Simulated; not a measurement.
# Be2Rb2F8Pb, r2SCAN: a self-consistent calculation at fixed positions

Program: an electronic-structure code (development build), plane waves with its own PAW datasets. The cell is disordered. It was generated, and needn't be a real material.

## Input

Lengths are in Å, energies in eV and positions fractional. Keys for the starting density, mixing and convergence are left out.

```yaml
crystal:
  lattice:
    - [6.685944, -0.124354, 0.900465]
    - [2.460696, 5.179611, 1.566075]
    - [-0.631427, 1.322616, 6.119774]
  atoms:
    - { symbol: Be, position: [0.189364, 0.397685, 0.314748] }
    - { symbol: Be, position: [0.969971, 0.606747, 0.960803] }
    - { symbol: Rb, position: [0.405163, 0.784813, 0.137982] }
    - { symbol: Rb, position: [0.75706, 0.180602, 0.972782] }
    - { symbol: F, position: [0.246608, 0.008794, 0.463525] }
    - { symbol: F, position: [0.29681, 0.568871, 0.797388] }
    - { symbol: Pb, position: [0.729835, 0.818518, 0.551075] }
    - { symbol: F, position: [0.060949, 0.381479, 0.773865] }
    - { symbol: F, position: [0.686448, 0.250727, 0.503433] }
    - { symbol: F, position: [0.29548, 0.456584, 0.57421] }
    - { symbol: F, position: [0.091836, 0.921682, 0.677097] }
    - { symbol: F, position: [0.411897, 0.102651, 0.650381] }
    - { symbol: F, position: [0.862491, 0.576739, 0.320129] }
kpoints:
  mp_grid: { grid: [3, 4, 3], shift: [0.0, 0.5, 0.5] }
magnetization:
  spin_polarized: false
scf:
  occupations: { method: fermi_dirac }
  lower_state_search: "off"
hamiltonian:
  pseudopotentials: { kind: paw }
  xc: r2scan
basis:
  ecutwfc: 500
```

## Result

- Free energy: -25131.0514 eV per cell, -1933.1578 eV per atom (its zero depends on the PAW datasets)
- Energy extrapolated to zero smearing: -25130.9088 eV per cell
- Valence electrons: 92
- k-points at the start of the run: 18
- Spin: not polarised

Electrons near each atom are the smooth valence density's integral over a sphere (radii in Å: Be 1.31, Rb 1.40, F 0.96, Pb 1.40). The spheres may overlap, only waves up to 11 Å⁻¹ are summed, and the values aren't ionic charges.

| Atom | Electrons |
|---|---|
| Be 1 | 1.48 |
| Be 2 | 1.38 |
| Rb 3 | 7.47 |
| Rb 4 | 7.47 |
| F 5 | 6.66 |
| F 6 | 6.60 |
| Pb 7 | 11.86 |
| F 8 | 6.67 |
| F 9 | 6.68 |
| F 10 | 6.62 |
| F 11 | 6.58 |
| F 12 | 6.68 |
| F 13 | 6.68 |

Long-wave Fourier components of the smooth valence density, as its integral over the cell times exp(-iG·r), in electrons:

| h k l | d, Å | Re | Im |
|---|---|---|---|
| 1 0 0 | 6.001 | -1.06 | -4.30 |
| 0 0 1 | 5.685 | -24.4 | 18.5 |
| 1 1 0 | 5.071 | -5.56 | 3.28 |
| 0 1 1 | 4.857 | 0.42 | -0.23 |
| 0 1 0 | 4.852 | 1.51 | 1.83 |
| 1 0 -1 | 4.541 | -9.36 | -3.74 |
| 1 1 1 | 4.518 | -0.60 | -2.92 |
| 1 0 1 | 3.809 | 14.1 | 2.43 |
| 1 1 -1 | 3.321 | 22.7 | -4.10 |
| 2 1 0 | 3.318 | -6.91 | -8.99 |
| 1 -1 -1 | 3.309 | -2.00 | 9.52 |
| 1 -1 0 | 3.137 | -6.46 | 1.30 |
| 0 1 2 | 3.098 | 17.8 | -17.4 |
| 0 1 -1 | 3.094 | -12.7 | -1.20 |

This state isn't known to be the ground state.
